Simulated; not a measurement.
# HF, HSE06: a self-consistent calculation at fixed positions

Program: an electronic-structure code (development build), plane waves with its own PAW datasets. The cell is a crystal's, with a point defect. It was generated, and needn't be a real material.

## Input

Lengths are in Å, energies in eV and positions fractional. Keys for the starting density, mixing and convergence are left out.

```yaml
crystal:
  lattice:
    - [-0.019759, 2.10205, 2.166906]
    - [2.216262, -0.03879, 2.185937]
    - [2.170273, 2.075093, 0.007198]
  atoms:
    - { symbol: H, position: [0.977038, 0.029951, 0.974709] }
    - { symbol: F, position: [0.523349, 0.414072, 0.534472] }
kpoints:
  mp_grid: { grid: [4, 4, 4], shift: [0, 0, 0] }
magnetization:
  spin_polarized: false
scf:
  occupations: { method: methfessel_paxton, width: 0.0267 }
hamiltonian:
  pseudopotentials: { kind: paw }
  xc: hse06
basis:
  ecutwfc: 420
```

## Result

The hybrid ran on the mesh above. Its free energy and density were then corrected to a 7×7×7 mesh, by adding the change that a PBE run showed between the two meshes.

- Free energy: -820.4387 eV per cell, -410.2193 eV per atom (its zero depends on the PAW datasets)
- Valence electrons: 8
- k-points at the start of the run: 36
- Spin: not polarised

Electrons near each atom are the smooth valence density's integral over a sphere (radii in Å: H 0.66, F 0.96). The spheres may overlap, only waves up to 11 Å⁻¹ are summed, and the values aren't ionic charges.

| Atom | Electrons |
|---|---|
| H 1 | 0.19 |
| F 2 | 6.57 |

Long-wave Fourier components of the smooth valence density, as the integral over the cell of the density times exp(-iG·r), in electrons:

| h k l | d, Å | Re | Im |
|---|---|---|---|
| 0 1 0 | 2.534 | -4.00 | -2.61 |
| 1 0 0 | 2.505 | -4.62 | 0.76 |
| 1 1 1 | 2.474 | -4.55 | -0.82 |
| 0 0 1 | 2.464 | -4.50 | 1.09 |
| 0 1 1 | 2.202 | 4.27 | 1.36 |
| 1 1 0 | 2.173 | 4.10 | 1.62 |
| 1 0 1 | 2.107 | 4.02 | -1.41 |
| 1 2 1 | 1.556 | 2.16 | 1.80 |
| 1 -1 0 | 1.546 | 2.18 | -1.70 |
| 1 0 -1 | 1.538 | 2.77 | 0.19 |
| 0 1 -1 | 1.517 | 1.99 | 1.78 |
| 2 1 1 | 1.509 | 2.69 | 0.11 |
| 1 1 2 | 1.500 | 2.66 | -0.07 |
| 0 2 1 | 1.337 | -1.31 | -1.60 |

This state isn't known to be the ground state.
